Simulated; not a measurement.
# Pd4Pb2La4, PBE0: a self-consistent calculation at fixed positions

Program: an electronic-structure code (development build), plane waves with its own PAW datasets. The cell matches entry 1532870 of the Crystallography Open Database, at 1.037 times its volume per atom.

## Input

Lengths are in Å, energies in eV and positions fractional. Keys for the starting density, mixing and convergence are left out.

```yaml
crystal:
  lattice:
    - [8.048849, 0.0, 0.0]
    - [0.0, 8.048849, 0.0]
    - [0.0, 0.0, 3.98206]
  atoms:
    - { symbol: Pd, position: [0.3767, 0.8767, 0.0] }
    - { symbol: Pd, position: [0.1233, 0.3767, 0.0] }
    - { symbol: Pd, position: [0.6233, 0.1233, 0.0] }
    - { symbol: Pd, position: [0.8767, 0.6233, 0.0] }
    - { symbol: Pb, position: [0.0, 0.0, 0.0] }
    - { symbol: Pb, position: [0.5, 0.5, 0.0] }
    - { symbol: La, position: [0.1778, 0.6778, 0.5] }
    - { symbol: La, position: [0.3222, 0.1778, 0.5] }
    - { symbol: La, position: [0.8222, 0.3222, 0.5] }
    - { symbol: La, position: [0.6778, 0.8222, 0.5] }
kpoints:
  mp_grid: { grid: [1, 1, 3], shift: [0, 0, 0] }
magnetization:
  spin_polarized: false
scf:
  occupations: { method: fermi_dirac, width: 0.0826 }
hamiltonian:
  pseudopotentials: { kind: paw }
  xc: pbe0
basis:
  ecutwfc: 420
```

## Result

The hybrid ran on the mesh above. Its free energy and density were then corrected to a 3×3×5 mesh, by adding the change that a PBE run showed between the two meshes.

- Free energy: -76736.6175 eV per cell, -7673.6618 eV per atom (its zero depends on the PAW datasets)
- Valence electrons: 144
- k-points at the start of the run: 2
- Spin: not polarised

Electrons near each atom are the smooth valence density's integral over a sphere (radii in Å: Pd 1.40, Pb 1.40, La 1.40). The spheres may overlap, only waves up to 11 Å⁻¹ are summed, and the values aren't ionic charges.

| Atom | Electrons |
|---|---|
| Pd 1 | 17.35 |
| Pd 2 | 17.35 |
| Pd 3 | 17.35 |
| Pd 4 | 17.35 |
| Pb 5 | 12.05 |
| Pb 6 | 12.05 |
| La 7 | 8.14 |
| La 8 | 8.14 |
| La 9 | 8.14 |
| La 10 | 8.14 |

Long-wave Fourier components of the smooth valence density, as its integral over the cell times exp(-iG·r), in electrons:

| h k l | d, Å | Re | Im |
|---|---|---|---|
| 1 1 0 | 5.691 | -15.4 | 0.00 |
| 1 -1 0 | 5.691 | -15.4 | 0.00 |
| 0 2 0 | 4.024 | 5.94 | 0.00 |
| 2 0 0 | 4.024 | 5.94 | 0.00 |
| 0 0 1 | 3.982 | 51.9 | 0.00 |
| 1 2 0 | 3.600 | 22.4 | 0.00 |
| 1 -2 0 | 3.600 | -22.4 | 0.00 |
| 2 1 0 | 3.600 | -22.4 | 0.00 |
| 2 -1 0 | 3.600 | 22.4 | 0.00 |
| 1 1 1 | 3.263 | -5.78 | 0.00 |
| 1 1 -1 | 3.263 | -5.78 | 0.00 |
| 1 -1 1 | 3.263 | -5.78 | 0.00 |
| 1 -1 -1 | 3.263 | -5.78 | 0.00 |
| 2 2 0 | 2.846 | 19.5 | 0.00 |

This state isn't known to be the ground state.
